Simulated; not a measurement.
# Si3, PBE: a self-consistent calculation at fixed positions

Program: an electronic-structure code (development build), plane waves with its own PAW datasets. The cell is a crystal's, with a point defect. It was generated, and needn't be a real material.

## Input

Lengths are in Å, energies in eV and positions fractional. Keys for the starting density, mixing and convergence are left out.

```yaml
crystal:
  lattice:
    - [-2.743243, -0.055285, 2.760202]
    - [2.731516, 0.017849, 2.748476]
    - [0.073135, 5.469307, -0.037436]
  atoms:
    - { symbol: Si, position: [0.976368, 0.033398, 0.013573] }
    - { symbol: Si, position: [0.96433, 0.547869, 0.22156] }
    - { symbol: Si, position: [0.439829, 0.98062, 0.744642] }
kpoints:
  mp_grid: { grid: [5, 5, 4], shift: [0.5, 0.0, 0.5] }
magnetization:
  spin_polarized: false
scf:
  occupations: { method: fermi_dirac }
  lower_state_search: "off"
hamiltonian:
  pseudopotentials: { kind: paw }
  xc: pbe
basis:
  ecutwfc: 420
```

## Result

- Free energy: -1904.2803 eV per cell, -634.7601 eV per atom (its zero depends on the PAW datasets)
- Energy extrapolated to zero smearing: -1904.2547 eV per cell
- Valence electrons: 12
- k-points at the start of the run: 50
- Spin: not polarised

Electrons near each atom are the smooth valence density's integral over a sphere (radii in Å: Si 1.40). The spheres may overlap, only waves up to 11 Å⁻¹ are summed, and the values aren't ionic charges.

| Atom | Electrons |
|---|---|
| Si 1 | 3.59 |
| Si 2 | 3.17 |
| Si 3 | 2.90 |

Long-wave Fourier components of the smooth valence density, as its integral over the cell times exp(-iG·r), in electrons:

| h k l | d, Å | Re | Im |
|---|---|---|---|
| 0 0 1 | 5.468 | 3.08 | -0.21 |
| 1 0 0 | 3.890 | 1.98 | 0.03 |
| 0 1 0 | 3.875 | 1.90 | 0.38 |
| 1 0 -1 | 3.213 | 0.82 | 2.60 |
| 0 1 1 | 3.175 | 1.19 | 1.97 |
| 0 1 -1 | 3.147 | 0.79 | -2.31 |
| 1 0 1 | 3.128 | 2.10 | -1.97 |
| 1 1 0 | 2.754 | -0.64 | -0.34 |
| 1 -1 0 | 2.737 | -0.64 | -0.32 |
| 0 0 2 | 2.734 | -0.49 | -0.45 |
| 1 -1 -1 | 2.474 | 0.51 | 0.16 |
| 1 1 -1 | 2.473 | 0.13 | 0.00 |
| 1 1 1 | 2.446 | 0.64 | 0.02 |
| 1 -1 1 | 2.421 | 0.29 | -0.01 |

This state isn't known to be the ground state.
